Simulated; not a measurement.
# LiZnSi, a composed functional: a self-consistent calculation at fixed positions

Program: an electronic-structure code (development build), plane waves with its own PAW datasets. The cell is a known structure type with other elements put in, then strained and with its atoms displaced. It was generated, and needn't be a real material.

## Input

Lengths are in Å, energies in eV and positions fractional. Keys for the starting density, mixing and convergence are left out.

```yaml
crystal:
  lattice:
    - [0.079308, 2.880399, 2.713131]
    - [2.825531, 0.016992, 2.775448]
    - [2.787899, 2.905083, 0.054624]
  atoms:
    - { symbol: Li, position: [0.764031, 0.747387, 0.726249] }
    - { symbol: Zn, position: [0.205614, 0.304057, 0.215239] }
    - { symbol: Si, position: [0.03925, 0.053121, 0.957605] }
kpoints:
  mp_grid: { grid: [6, 6, 6], shift: [0.0, 0.5, 0.5] }
magnetization:
  spin_polarized: false
scf:
  occupations: { method: fermi_dirac }
  lower_state_search: "off"
hamiltonian:
  pseudopotentials: { kind: paw }
  xc: { exchange: r2scan, correlation: pbesol }
basis:
  ecutwfc: 500
```

## Result

- Free energy: -4177.1719 eV per cell, -1392.3906 eV per atom (its zero depends on the PAW datasets)
- Energy extrapolated to zero smearing: -4177.1565 eV per cell
- Valence electrons: 19
- k-points at the start of the run: 108
- Spin: not polarised

Electrons near each atom are the smooth valence density's integral over a sphere (radii in Å: Li 1.40, Zn 1.40, Si 1.40). The spheres may overlap, only waves up to 11 Å⁻¹ are summed, and the values aren't ionic charges.

| Atom | Electrons |
|---|---|
| Li 1 | 3.26 |
| Zn 2 | 11.61 |
| Si 3 | 3.60 |

Long-wave Fourier components of the smooth valence density, as its integral over the cell times exp(-iG·r), in electrons:

| h k l | d, Å | Re | Im |
|---|---|---|---|
| 1 1 1 | 3.277 | 0.07 | 6.33 |
| 0 1 0 | 3.252 | -1.72 | -6.81 |
| 0 0 1 | 3.188 | 2.86 | -6.26 |
| 1 0 0 | 3.152 | 3.80 | -6.76 |
| 1 0 1 | 2.884 | -8.10 | -4.04 |
| 0 1 1 | 2.765 | -8.89 | 0.61 |
| 1 1 0 | 2.715 | -9.03 | 0.13 |
| 1 1 2 | 2.011 | 7.31 | 2.67 |
| 1 -1 0 | 1.981 | 6.57 | 3.52 |
| 0 1 -1 | 1.980 | 6.75 | -3.51 |
| 1 2 1 | 1.980 | 7.57 | -0.96 |
| 2 1 1 | 1.974 | 7.15 | 2.64 |
| 1 0 -1 | 1.897 | 7.47 | 0.03 |
| 2 1 2 | 1.735 | 3.01 | -3.01 |

This state isn't known to be the ground state.
